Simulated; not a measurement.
# Ru4S8, r2SCAN +U: a self-consistent calculation at fixed positions

Program: an electronic-structure code (development build), plane waves with its own PAW datasets. The cell is a crystal's, with a point defect. It was generated, and needn't be a real material.

## Input

Lengths are in Å, energies in eV and positions fractional. Keys for the starting density, mixing and convergence are left out.

```yaml
crystal:
  lattice:
    - [6.555475, -0.209628, 0.126938]
    - [-0.209628, 6.580101, 0.050495]
    - [0.126938, 0.050495, 6.880192]
  atoms:
    - { symbol: Ru, position: [0.972865, 0.96676, 0.966972] }
    - { symbol: S, position: [0.525237, 0.961493, 0.474125] }
    - { symbol: Ru, position: [0.467098, 0.466658, 0.050117] }
    - { symbol: Ru, position: [0.97941, 0.486143, 0.471859] }
    - { symbol: S, position: [0.644396, 0.629198, 0.563595] }
    - { symbol: Ru, position: [0.85516, 0.367817, 0.10157] }
    - { symbol: S, position: [0.145935, 0.88309, 0.377806] }
    - { symbol: S, position: [0.397312, 0.147734, 0.88362] }
    - { symbol: S, position: [0.386483, 0.342473, 0.341316] }
    - { symbol: S, position: [0.101456, 0.616388, 0.839928] }
    - { symbol: S, position: [0.863018, 0.158825, 0.608388] }
    - { symbol: S, position: [0.592415, 0.862753, 0.143711] }
kpoints:
  mp_grid: { grid: [3, 3, 3], shift: [0.5, 0.0, 0.5] }
magnetization:
  spin_polarized: false
scf:
  occupations: { method: gaussian, width: 0.084 }
  lower_state_search: "off"
hamiltonian:
  pseudopotentials: { kind: paw }
  xc: r2scan
  hubbard:
    projectors: all-electron-ortho-atomic
    sites: [{ species: Ru, l: d, u: 2.88, j: 0.94 }]
total_charge: -2
basis:
  ecutwfc: 500
```

## Result

- Free energy: -30778.2557 eV per cell, -2564.8546 eV per atom (its zero depends on the PAW datasets)
- Energy extrapolated to zero smearing: -30778.2283 eV per cell
- Valence electrons: 114
- k-points at the start of the run: 14
- Spin: not polarised

Electrons near each atom are the smooth valence density's integral over a sphere (radii in Å: Ru 1.40, S 1.32). The spheres may overlap, only waves up to 11 Å⁻¹ are summed, and the values aren't ionic charges.

| Atom | Electrons |
|---|---|
| Ru 1 | 14.59 |
| S 2 | 5.00 |
| Ru 3 | 15.04 |
| Ru 4 | 14.82 |
| S 5 | 5.10 |
| Ru 6 | 14.71 |
| S 7 | 5.03 |
| S 8 | 5.10 |
| S 9 | 5.25 |
| S 10 | 5.11 |
| S 11 | 5.12 |
| S 12 | 5.09 |

Eigenvalues of the Hubbard occupation matrices (for one spin):

- Ru 1 4d: 0.32 0.44 0.94 0.95 0.96
- Ru 3 4d: 0.49 0.60 0.76 0.85 0.90
- Ru 4 4d: 0.45 0.53 0.84 0.89 0.91
- Ru 6 4d: 0.39 0.58 0.78 0.92 0.95

Long-wave Fourier components of the smooth valence density, as its integral over the cell times exp(-iG·r), in electrons:

| h k l | d, Å | Re | Im |
|---|---|---|---|
| 0 0 1 | 6.876 | 14.8 | -12.2 |
| 0 1 0 | 6.569 | -16.2 | -8.81 |
| 1 0 0 | 6.542 | 13.4 | 10.5 |
| 1 0 1 | 4.833 | -1.67 | 7.34 |
| 1 -1 0 | 4.792 | -1.87 | -2.89 |
| 0 1 1 | 4.790 | -0.72 | 3.49 |
| 0 1 -1 | 4.710 | 8.35 | -16.8 |
| 1 0 -1 | 4.651 | -7.32 | -3.21 |
| 1 1 0 | 4.494 | 7.25 | -2.96 |
| 1 -1 1 | 3.961 | 21.2 | 1.49 |
| 1 -1 -1 | 3.902 | 21.5 | -5.59 |
| 1 1 1 | 3.829 | 19.8 | 6.42 |
| 1 1 -1 | 3.698 | 33.2 | 6.26 |
| 0 0 2 | 3.438 | 34.4 | -4.12 |

This state isn't known to be the ground state.
